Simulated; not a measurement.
# OsMgV4O8, a composed functional: a self-consistent calculation at fixed positions

Program: an electronic-structure code (development build), plane waves with its own PAW datasets. The cell is a crystal's, with a point defect. It was generated, and needn't be a real material.

## Input

Lengths are in Å, energies in eV and positions fractional. Keys for the starting density, mixing and convergence are left out.

```yaml
crystal:
  lattice:
    - [-0.042194, 4.143089, 4.182009]
    - [4.020644, -0.011224, 4.151039]
    - [4.044488, 4.135964, -0.035068]
  atoms:
    - { symbol: Os, position: [0.027838, 0.00712, 0.935532] }
    - { symbol: Mg, position: [0.262895, 0.260714, 0.254899] }
    - { symbol: V, position: [0.64217, 0.608206, 0.638805] }
    - { symbol: V, position: [0.139432, 0.641428, 0.616323] }
    - { symbol: V, position: [0.598281, 0.637075, 0.118518] }
    - { symbol: V, position: [0.638451, 0.099575, 0.606609] }
    - { symbol: O, position: [0.398622, 0.367978, 0.391485] }
    - { symbol: O, position: [0.384708, 0.870204, 0.870626] }
    - { symbol: O, position: [0.376305, 0.355633, 0.857234] }
    - { symbol: O, position: [0.867736, 0.388632, 0.894869] }
    - { symbol: O, position: [0.853915, 0.375889, 0.388615] }
    - { symbol: O, position: [0.853718, 0.901851, 0.843738] }
    - { symbol: O, position: [0.376436, 0.840307, 0.410331] }
    - { symbol: O, position: [0.848474, 0.871845, 0.414188] }
kpoints:
  mp_grid: { grid: [4, 4, 4], shift: [0.5, 0.0, 0.0] }
magnetization:
  spin_polarized: false
scf:
  occupations: { method: fermi_dirac }
  lower_state_search: "off"
hamiltonian:
  pseudopotentials: { kind: paw }
  xc: { exchange: { pbe: 0.52, rpw86: 0.48 }, correlation: pbesol }
basis:
  ecutwfc: 420
```

## Result

- Free energy: -29648.9818 eV per cell, -2117.7844 eV per atom (its zero depends on the PAW datasets)
- Energy extrapolated to zero smearing: -29648.8053 eV per cell
- Valence electrons: 126
- k-points at the start of the run: 32
- Spin: not polarised

Electrons near each atom are the smooth valence density's integral over a sphere (radii in Å: Os 1.40, Mg 1.40, V 1.40, O 0.95). The spheres may overlap, only waves up to 11 Å⁻¹ are summed, and the values aren't ionic charges.

| Atom | Electrons |
|---|---|
| Os 1 | 16.07 |
| Mg 2 | 10.20 |
| V 3 | 12.99 |
| V 4 | 13.12 |
| V 5 | 13.02 |
| V 6 | 13.87 |
| O 7 | 5.87 |
| O 8 | 6.02 |
| O 9 | 5.77 |
| O 10 | 5.87 |
| O 11 | 5.75 |
| O 12 | 5.95 |
| O 13 | 5.83 |
| O 14 | 5.85 |

Long-wave Fourier components of the smooth valence density, as its integral over the cell times exp(-iG·r), in electrons:

| h k l | d, Å | Re | Im |
|---|---|---|---|
| 1 0 0 | 4.796 | -6.43 | 6.32 |
| 0 0 1 | 4.785 | -7.28 | 14.4 |
| 0 1 0 | 4.748 | -1.62 | 7.62 |
| 1 1 1 | 4.731 | -2.16 | -9.26 |
| 1 1 0 | 4.184 | 5.96 | -1.57 |
| 1 0 1 | 4.145 | 1.34 | 2.94 |
| 0 1 1 | 4.053 | -0.64 | 4.81 |
| 0 1 -1 | 2.946 | 14.9 | -7.04 |
| 2 1 1 | 2.943 | 16.2 | 5.75 |
| 1 0 -1 | 2.935 | 14.6 | -7.39 |
| 1 -1 0 | 2.905 | 15.5 | 1.62 |
| 1 1 2 | 2.892 | 14.4 | 2.44 |
| 1 2 1 | 2.888 | 15.8 | -2.29 |
| 2 1 0 | 2.525 | 18.0 | 11.4 |

This state isn't known to be the ground state.
